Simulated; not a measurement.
# ThSe, PBE with spin-orbit coupling: a self-consistent calculation at fixed positions

Program: an electronic-structure code (development build), plane waves with its own PAW datasets. The cell is strained, with displaced atoms. It was generated, and needn't be a real material.

## Input

Lengths are in Å, energies in eV and positions fractional. Keys for the starting density, mixing and convergence are left out.

```yaml
crystal:
  lattice:
    - [0.009495, 2.905997, 2.901462]
    - [2.945418, -0.018675, 2.929633]
    - [2.913008, 2.901757, 0.013735]
  atoms:
    - { symbol: Th, position: [0.533101, 0.540182, 0.459227] }
    - { symbol: Se, position: [0.010722, 0.961326, 0.003628] }
kpoints:
  mp_grid: { grid: [5, 5, 5], shift: [0.0, 0.0, 0.0] }
magnetization:
  noncollinear: true
  spin_orbit: true
scf:
  occupations: { method: gaussian, width: 0.1105 }
hamiltonian:
  pseudopotentials: { kind: paw_fr }
  xc: pbe
basis:
  ecutwfc: 420
```

## Result

- Free energy: -18778.6381 eV per cell, -9389.3191 eV per atom (its zero depends on the PAW datasets)
- Energy extrapolated to zero smearing: -18778.6300 eV per cell
- Valence electrons: 28
- k-points at the start of the run: 63
- Spin: spinor wavefunctions, with every site's spin moment under 0.01 μB

Electrons near each atom are the smooth valence density's integral over a sphere (radii in Å: Th 1.40, Se 1.40). The spheres may overlap, only waves up to 11 Å⁻¹ are summed, and the values aren't ionic charges.

| Atom | Electrons |
|---|---|
| Th 1 | 8.69 |
| Se 2 | 15.43 |

Long-wave Fourier components of the smooth valence density, as the integral over the cell of the density times exp(-iG·r), in electrons:

| h k l | d, Å | Re | Im |
|---|---|---|---|
| 0 1 0 | 3.397 | 6.72 | 4.08 |
| 1 1 1 | 3.368 | 6.90 | 2.78 |
| 1 0 0 | 3.353 | 7.02 | 0.20 |
| 0 0 1 | 3.347 | 7.10 | -1.49 |
| 0 1 1 | 2.924 | 14.1 | 2.34 |
| 1 0 1 | 2.913 | 14.2 | -0.79 |
| 1 1 0 | 2.908 | 13.7 | 0.27 |
| 1 2 1 | 2.077 | 8.61 | 2.58 |
| 1 -1 0 | 2.072 | 8.99 | -2.43 |
| 0 1 -1 | 2.063 | 8.84 | 1.53 |
| 1 1 2 | 2.056 | 9.20 | 1.11 |
| 2 1 1 | 2.053 | 9.08 | 0.22 |
| 1 0 -1 | 2.047 | 9.04 | -0.87 |
| 0 2 1 | 1.773 | 5.63 | 3.21 |

This state isn't known to be the ground state.
